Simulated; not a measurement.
# K2F6Co2, PBE: a self-consistent calculation at fixed positions

Program: an electronic-structure code (development build), plane waves with its own PAW datasets. The cell is a slab in vacuum. It was generated, and needn't be a real material.

## Input

Lengths are in Å, energies in eV and positions fractional. Keys for the starting density, mixing and convergence are left out.

```yaml
crystal:
  lattice:
    - [4.001527, 0.0, 0.0]
    - [0.178784, 5.632478, 0.0]
    - [0.0, 0.0, 18.543436]
  atoms:
    - { symbol: K, position: [0.982065, 0.859165, 0.037606] }
    - { symbol: K, position: [0.978918, 0.392973, 0.210039] }
    - { symbol: F, position: [0.491931, 0.117379, 0.114858] }
    - { symbol: F, position: [0.486707, 0.619636, 0.282022] }
    - { symbol: F, position: [0.97363, 0.368969, 0.051873] }
    - { symbol: F, position: [0.025221, 0.854044, 0.209333] }
    - { symbol: F, position: [0.526398, 0.621685, 0.119758] }
    - { symbol: F, position: [0.552129, 0.107307, 0.275472] }
    - { symbol: Co, position: [0.495772, 0.351463, 0.028521] }
    - { symbol: Co, position: [0.535014, 0.880005, 0.196084] }
kpoints:
  mp_grid: { grid: [5, 3, 1], shift: [0.0, 0.0, 0.0] }
magnetization:
  spin_polarized: false
scf:
  occupations: { method: fermi_dirac }
  lower_state_search: "off"
hamiltonian:
  pseudopotentials: { kind: paw }
  xc: pbe
basis:
  ecutwfc: 420
```

## Result

- Free energy: -18176.9473 eV per cell, -1817.6947 eV per atom (its zero depends on the PAW datasets)
- Energy extrapolated to zero smearing: -18176.6939 eV per cell
- Valence electrons: 94
- k-points at the start of the run: 8
- Spin: not polarised

Electrons near each atom are the smooth valence density's integral over a sphere (radii in Å: K 1.40, F 0.96, Co 1.39). The spheres may overlap, only waves up to 11 Å⁻¹ are summed, and the values aren't ionic charges.

| Atom | Electrons |
|---|---|
| K 1 | 7.81 |
| K 2 | 7.85 |
| F 3 | 6.68 |
| F 4 | 6.55 |
| F 5 | 6.67 |
| F 6 | 6.66 |
| F 7 | 6.67 |
| F 8 | 6.58 |
| Co 9 | 16.21 |
| Co 10 | 16.53 |

Long-wave Fourier components of the smooth valence density, as its integral over the cell times exp(-iG·r), in electrons:

| h k l | d, Å | Re | Im |
|---|---|---|---|
| 0 0 1 | 18.543 | 48.8 | -61.6 |
| 0 0 2 | 9.272 | -9.44 | -39.9 |
| 0 0 3 | 6.181 | -1.12 | 0.62 |
| 0 1 0 | 5.633 | 0.75 | 0.04 |
| 0 1 1 | 5.389 | 3.39 | -14.9 |
| 0 1 -1 | 5.389 | -13.8 | -0.80 |
| 0 1 2 | 4.814 | -13.2 | -21.8 |
| 0 1 -2 | 4.814 | -16.8 | -16.7 |
| 0 0 4 | 4.636 | 23.7 | -6.94 |
| 0 1 3 | 4.163 | -26.7 | -7.41 |
| 0 1 -3 | 4.163 | -2.28 | -27.1 |
| 1 0 0 | 3.999 | -27.3 | 6.42 |
| 1 0 1 | 3.910 | -5.33 | 22.4 |
| 1 0 -1 | 3.910 | -15.4 | -17.4 |

This state isn't known to be the ground state.
